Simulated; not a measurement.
# K2Al2Si2O8, PBE: a self-consistent calculation at fixed positions

Program: an electronic-structure code (development build), plane waves with its own PAW datasets. The cell is a slab in vacuum. It was generated, and needn't be a real material.

## Input

Lengths are in Å, energies in eV and positions fractional. Keys for the starting density, mixing and convergence are left out.

```yaml
crystal:
  lattice:
    - [8.807111, 0.0, 0.0]
    - [0.052855, -5.253767, 0.0]
    - [0.0, 0.0, 14.586611]
  atoms:
    - { symbol: K, position: [0.244685, 0.576977, 0.259349] }
    - { symbol: K, position: [0.749492, 0.581797, 0.260462] }
    - { symbol: Al, position: [0.04445, 0.586353, 0.04809] }
    - { symbol: Al, position: [0.547004, 0.085805, 0.156485] }
    - { symbol: Si, position: [0.427685, 0.580793, 0.048625] }
    - { symbol: Si, position: [0.933404, 0.077442, 0.156911] }
    - { symbol: O, position: [0.489276, 0.884073, 0.066049] }
    - { symbol: O, position: [0.990795, 0.277224, 0.069642] }
    - { symbol: O, position: [0.493498, 0.975068, 0.263971] }
    - { symbol: O, position: [0.992025, 0.793108, 0.138217] }
    - { symbol: O, position: [0.492219, 0.404067, 0.134754] }
    - { symbol: O, position: [0.992284, 0.194981, 0.257428] }
    - { symbol: O, position: [0.250808, 0.582368, 0.052115] }
    - { symbol: O, position: [0.755151, 0.078125, 0.154147] }
kpoints:
  mp_grid: { grid: [2, 4, 1], shift: [0.5, 0.5, 0.0] }
magnetization:
  spin_polarized: false
scf:
  occupations: { method: fermi_dirac }
  lower_state_search: "off"
hamiltonian:
  pseudopotentials: { kind: paw }
  xc: pbe
basis:
  ecutwfc: 420
```

## Result

- Free energy: -9970.6499 eV per cell, -712.1893 eV per atom (its zero depends on the PAW datasets)
- Energy extrapolated to zero smearing: -9970.5602 eV per cell
- Valence electrons: 80
- k-points at the start of the run: 4
- Spin: not polarised

Electrons near each atom are the smooth valence density's integral over a sphere (radii in Å: K 1.40, Al 1.40, Si 1.40, O 0.95). The spheres may overlap, only waves up to 11 Å⁻¹ are summed, and the values aren't ionic charges.

| Atom | Electrons |
|---|---|
| K 1 | 7.78 |
| K 2 | 7.80 |
| Al 3 | 3.44 |
| Al 4 | 4.17 |
| Si 5 | 5.86 |
| Si 6 | 7.06 |
| O 7 | 5.78 |
| O 8 | 5.81 |
| O 9 | 5.57 |
| O 10 | 5.88 |
| O 11 | 5.82 |
| O 12 | 5.66 |
| O 13 | 5.88 |
| O 14 | 5.91 |

Long-wave Fourier components of the smooth valence density, as the integral over the cell of the density times exp(-iG·r), in electrons:

| h k l | d, Å | Re | Im |
|---|---|---|---|
| 0 0 1 | 14.587 | 35.5 | -57.6 |
| 1 0 0 | 8.807 | 0.31 | 0.01 |
| 1 0 1 | 7.539 | 3.78 | -4.13 |
| 1 0 -1 | 7.539 | -4.18 | -2.02 |
| 0 0 2 | 7.293 | -16.8 | -33.6 |
| 1 0 2 | 5.617 | 0.54 | -9.58 |
| 1 0 -2 | 5.617 | -4.00 | -7.38 |
| 0 1 0 | 5.254 | -4.10 | 2.52 |
| 0 1 1 | 4.943 | -1.08 | 2.57 |
| 0 1 -1 | 4.943 | -2.67 | -0.06 |
| 0 0 3 | 4.862 | -5.01 | -1.46 |
| 1 1 0 | 4.532 | 5.09 | 3.94 |
| 1 -1 0 | 4.492 | -8.21 | 19.0 |
| 2 0 0 | 4.403 | 12.8 | 4.98 |

This state isn't known to be the ground state.
